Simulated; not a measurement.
# Li8Cl7O, r2SCAN: a self-consistent calculation at fixed positions

Program: an electronic-structure code (development build), plane waves with its own PAW datasets. The cell is a crystal's, with a point defect. It was generated, and needn't be a real material.

## Input

Lengths are in Å, energies in eV and positions fractional. Keys for the starting density, mixing and convergence are left out.

```yaml
crystal:
  lattice:
    - [0.0, 5.18079609, 5.18079609]
    - [5.18079609, 0.0, 5.18079609]
    - [5.18079609, 5.18079609, 0.0]
  atoms:
    - { symbol: Li, position: [0.0, 0.0, 0.0] }
    - { symbol: Li, position: [0.0, 0.0, 0.5] }
    - { symbol: Li, position: [0.0, 0.5, 0.0] }
    - { symbol: Li, position: [0.0, 0.5, 0.5] }
    - { symbol: Li, position: [0.5, 0.0, 0.0] }
    - { symbol: Li, position: [0.5, 0.0, 0.5] }
    - { symbol: Li, position: [0.5, 0.5, 0.0] }
    - { symbol: Li, position: [0.5, 0.5, 0.5] }
    - { symbol: Cl, position: [0.25, 0.25, 0.25] }
    - { symbol: Cl, position: [0.25, 0.25, 0.75] }
    - { symbol: Cl, position: [0.25, 0.75, 0.25] }
    - { symbol: Cl, position: [0.25, 0.75, 0.75] }
    - { symbol: Cl, position: [0.75, 0.25, 0.25] }
    - { symbol: Cl, position: [0.75, 0.25, 0.75] }
    - { symbol: Cl, position: [0.75, 0.75, 0.25] }
    - { symbol: O, position: [0.75, 0.75, 0.75], spin: 1.0 }
kpoints:
  mp_grid: { grid: [3, 3, 3], shift: [0.0, 0.0, 0.0] }
magnetization:
  spin_polarized: true
scf:
  occupations: { method: gaussian, width: 0.0431 }
hamiltonian:
  pseudopotentials: { kind: paw }
  xc: r2scan
basis:
  ecutwfc: 500
```

## Result

- Free energy: -9821.7387 eV per cell, -613.8587 eV per atom (its zero depends on the PAW datasets)
- Energy extrapolated to zero smearing: -9821.7387 eV per cell
- Valence electrons: 79
- k-points at the start of the run: 14 (the crystal's symmetry wasn't imposed)
- Spin: collinear
- Total spin moment of the cell: about 1.0 μB

Electrons near each atom are the smooth valence density's integral over a sphere (radii in Å: Li 1.40, Cl 1.28, O 0.95). The spheres may overlap, only waves up to 11 Å⁻¹ are summed, and the values aren't ionic charges. The spin moments are the program's own, from other spheres that don't overlap.

| Atom | Electrons | Spin moment, μB |
|---|---|---|
| Li 1 | 2.58 | 0.00 |
| Li 2 | 2.53 | 0.00 |
| Li 3 | 2.53 | 0.00 |
| Li 4 | 2.51 | 0.01 |
| Li 5 | 2.51 | 0.01 |
| Li 6 | 2.53 | 0.00 |
| Li 7 | 2.53 | 0.00 |
| Li 8 | 2.58 | 0.00 |
| Cl 9 | 6.28 | 0.00 |
| Cl 10 | 6.27 | 0.01 |
| Cl 11 | 6.27 | 0.01 |
| Cl 12 | 6.27 | 0.00 |
| Cl 13 | 6.27 | 0.00 |
| Cl 14 | 6.27 | 0.01 |
| Cl 15 | 6.27 | 0.01 |
| O 16 | 5.35 | 0.91 |

Long-wave Fourier components of the smooth valence density, as its integral over the cell times exp(-iG·r), in electrons:

| h k l | d, Å | Re | Im |
|---|---|---|---|
| 0 0 1 | 5.982 | 0.00 | -0.29 |
| 0 1 0 | 5.982 | 0.00 | -0.29 |
| 1 0 0 | 5.982 | 0.00 | -0.29 |
| 1 1 1 | 5.982 | 0.00 | 0.29 |
| 0 1 1 | 5.181 | -0.02 | 0.00 |
| 1 0 1 | 5.181 | 0.16 | 0.00 |
| 1 1 0 | 5.181 | 0.16 | 0.00 |
| 0 1 -1 | 3.663 | 0.42 | 0.00 |
| 1 0 -1 | 3.663 | 0.56 | 0.00 |
| 1 1 2 | 3.663 | 0.56 | 0.00 |
| 1 2 1 | 3.663 | 0.56 | 0.00 |
| 1 -1 0 | 3.663 | 0.56 | 0.00 |
| 2 1 1 | 3.663 | 0.42 | 0.00 |
| 0 1 2 | 3.124 | 0.00 | -1.00 |

This state isn't known to be the ground state.
